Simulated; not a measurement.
# RbP3Zn4, PBE: a self-consistent calculation at fixed positions

Program: an electronic-structure code (development build), plane waves with its own PAW datasets. The cell is a known structure type with other elements put in, then strained and with its atoms displaced. It was generated, and needn't be a real material.

## Input

Lengths are in Å, energies in eV and positions fractional. Keys for the starting density, mixing and convergence are left out.

```yaml
crystal:
  lattice:
    - [4.096281, 0.000316, -0.001598]
    - [0.000316, 4.102216, 0.002451]
    - [-0.004041, 0.006198, 10.381186]
  atoms:
    - { symbol: Rb, position: [0.989583, 0.040061, 0.503003] }
    - { symbol: P, position: [0.511093, 0.530912, 0.280331] }
    - { symbol: P, position: [0.545809, 0.489551, 0.726143] }
    - { symbol: P, position: [0.020958, 0.951174, 0.994128] }
    - { symbol: Zn, position: [0.989703, 0.482154, 0.153432] }
    - { symbol: Zn, position: [0.462015, 0.982961, 0.14408] }
    - { symbol: Zn, position: [0.994953, 0.452985, 0.856206] }
    - { symbol: Zn, position: [0.565513, 0.024426, 0.838229] }
kpoints:
  mp_grid: { grid: [5, 5, 2], shift: [0.0, 0.0, 0.0] }
magnetization:
  spin_polarized: false
scf:
  occupations: { method: fermi_dirac }
  lower_state_search: "off"
hamiltonian:
  pseudopotentials: { kind: paw }
  xc: pbe
basis:
  ecutwfc: 420
```

## Result

- Free energy: -18812.4400 eV per cell, -2351.5550 eV per atom (its zero depends on the PAW datasets)
- Energy extrapolated to zero smearing: -18812.4359 eV per cell
- Valence electrons: 72
- k-points at the start of the run: 26
- Spin: not polarised

Electrons near each atom are the smooth valence density's integral over a sphere (radii in Å: Rb 1.40, P 1.39, Zn 1.40). The spheres may overlap, only waves up to 11 Å⁻¹ are summed, and the values aren't ionic charges.

| Atom | Electrons |
|---|---|
| Rb 1 | 7.45 |
| P 2 | 4.50 |
| P 3 | 4.64 |
| P 4 | 4.66 |
| Zn 5 | 11.28 |
| Zn 6 | 11.33 |
| Zn 7 | 11.43 |
| Zn 8 | 11.45 |

Long-wave Fourier components of the smooth valence density, as its integral over the cell times exp(-iG·r), in electrons:

| h k l | d, Å | Re | Im |
|---|---|---|---|
| 0 0 1 | 10.381 | 21.7 | 0.67 |
| 0 0 2 | 5.191 | -9.95 | -0.13 |
| 0 1 0 | 4.102 | 2.59 | -4.50 |
| 1 0 0 | 4.096 | 3.70 | 3.59 |
| 0 1 1 | 3.817 | 2.16 | 0.93 |
| 0 1 -1 | 3.814 | -5.89 | -1.58 |
| 1 0 -1 | 3.811 | 4.56 | 0.44 |
| 1 0 1 | 3.809 | -6.01 | 0.09 |
| 0 0 3 | 3.460 | -34.3 | -0.95 |
| 0 1 2 | 3.220 | 12.7 | -0.28 |
| 1 0 -2 | 3.217 | 15.6 | -3.23 |
| 0 1 -2 | 3.217 | 5.97 | 1.44 |
| 1 0 2 | 3.214 | 6.18 | -0.82 |
| 1 1 0 | 2.899 | -21.8 | -3.76 |

This state isn't known to be the ground state.
